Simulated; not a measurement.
# Ni2Nb4O8, r2SCAN: a self-consistent calculation at fixed positions

Program: an electronic-structure code (development build), plane waves with its own PAW datasets. The cell is a known structure type with other elements put in, then strained and with its atoms displaced. It was generated, and needn't be a real material.

## Input

Lengths are in Å, energies in eV and positions fractional. Keys for the starting density, mixing and convergence are left out.

```yaml
crystal:
  lattice:
    - [0.037041, 4.286951, 4.245018]
    - [4.317463, -0.007109, 4.289167]
    - [4.24817, 4.261808, 0.062184]
  atoms:
    - { symbol: Ni, position: [0.012455, 0.984358, 0.977058] }
    - { symbol: Ni, position: [0.225074, 0.271924, 0.22915] }
    - { symbol: Nb, position: [0.615254, 0.603492, 0.671732] }
    - { symbol: Nb, position: [0.120811, 0.646394, 0.626209] }
    - { symbol: Nb, position: [0.639997, 0.593901, 0.1575] }
    - { symbol: Nb, position: [0.564334, 0.117715, 0.670161] }
    - { symbol: O, position: [0.376637, 0.379307, 0.369686] }
    - { symbol: O, position: [0.423083, 0.858622, 0.844235] }
    - { symbol: O, position: [0.409861, 0.373021, 0.859371] }
    - { symbol: O, position: [0.854956, 0.417315, 0.88058] }
    - { symbol: O, position: [0.847191, 0.418914, 0.384985] }
    - { symbol: O, position: [0.864966, 0.842943, 0.866951] }
    - { symbol: O, position: [0.390309, 0.842305, 0.383301] }
    - { symbol: O, position: [0.879775, 0.842741, 0.402274] }
kpoints:
  mp_grid: { grid: [4, 4, 4], shift: [0.5, 0.0, 0.0] }
magnetization:
  spin_polarized: false
scf:
  occupations: { method: fermi_dirac, width: 0.0185 }
  lower_state_search: "off"
hamiltonian:
  pseudopotentials: { kind: paw }
  xc: r2scan
basis:
  ecutwfc: 500
```

## Result

- Free energy: -34495.9903 eV per cell, -2463.9993 eV per atom (its zero depends on the PAW datasets)
- Energy extrapolated to zero smearing: -34495.9868 eV per cell
- Valence electrons: 136
- k-points at the start of the run: 32
- Spin: not polarised

Electrons near each atom are the smooth valence density's integral over a sphere (radii in Å: Ni 1.38, Nb 1.40, O 0.95). The spheres may overlap, only waves up to 11 Å⁻¹ are summed, and the values aren't ionic charges.

| Atom | Electrons |
|---|---|
| Ni 1 | 17.64 |
| Ni 2 | 18.18 |
| Nb 3 | 12.54 |
| Nb 4 | 12.15 |
| Nb 5 | 12.32 |
| Nb 6 | 12.31 |
| O 7 | 5.78 |
| O 8 | 6.08 |
| O 9 | 5.98 |
| O 10 | 5.92 |
| O 11 | 5.89 |
| O 12 | 5.93 |
| O 13 | 5.84 |
| O 14 | 5.77 |

Long-wave Fourier components of the smooth valence density, as its integral over the cell times exp(-iG·r), in electrons:

| h k l | d, Å | Re | Im |
|---|---|---|---|
| 0 1 0 | 4.965 | -5.73 | 3.12 |
| 1 1 1 | 4.954 | -1.03 | 3.24 |
| 1 0 0 | 4.896 | -0.40 | -2.15 |
| 0 0 1 | 4.858 | 4.90 | 4.36 |
| 1 0 1 | 4.278 | -0.07 | -3.29 |
| 0 1 1 | 4.263 | -2.00 | 3.39 |
| 1 1 0 | 4.235 | -2.79 | -0.63 |
| 1 2 1 | 3.043 | 27.4 | -1.18 |
| 1 -1 0 | 3.031 | 27.9 | -7.45 |
| 2 1 1 | 3.016 | 26.0 | 6.01 |
| 1 1 2 | 3.008 | 27.0 | 8.79 |
| 0 1 -1 | 3.003 | 27.4 | -9.46 |
| 1 0 -1 | 2.968 | 25.9 | 5.09 |
| 0 2 1 | 2.592 | 23.3 | 20.5 |

This state isn't known to be the ground state.
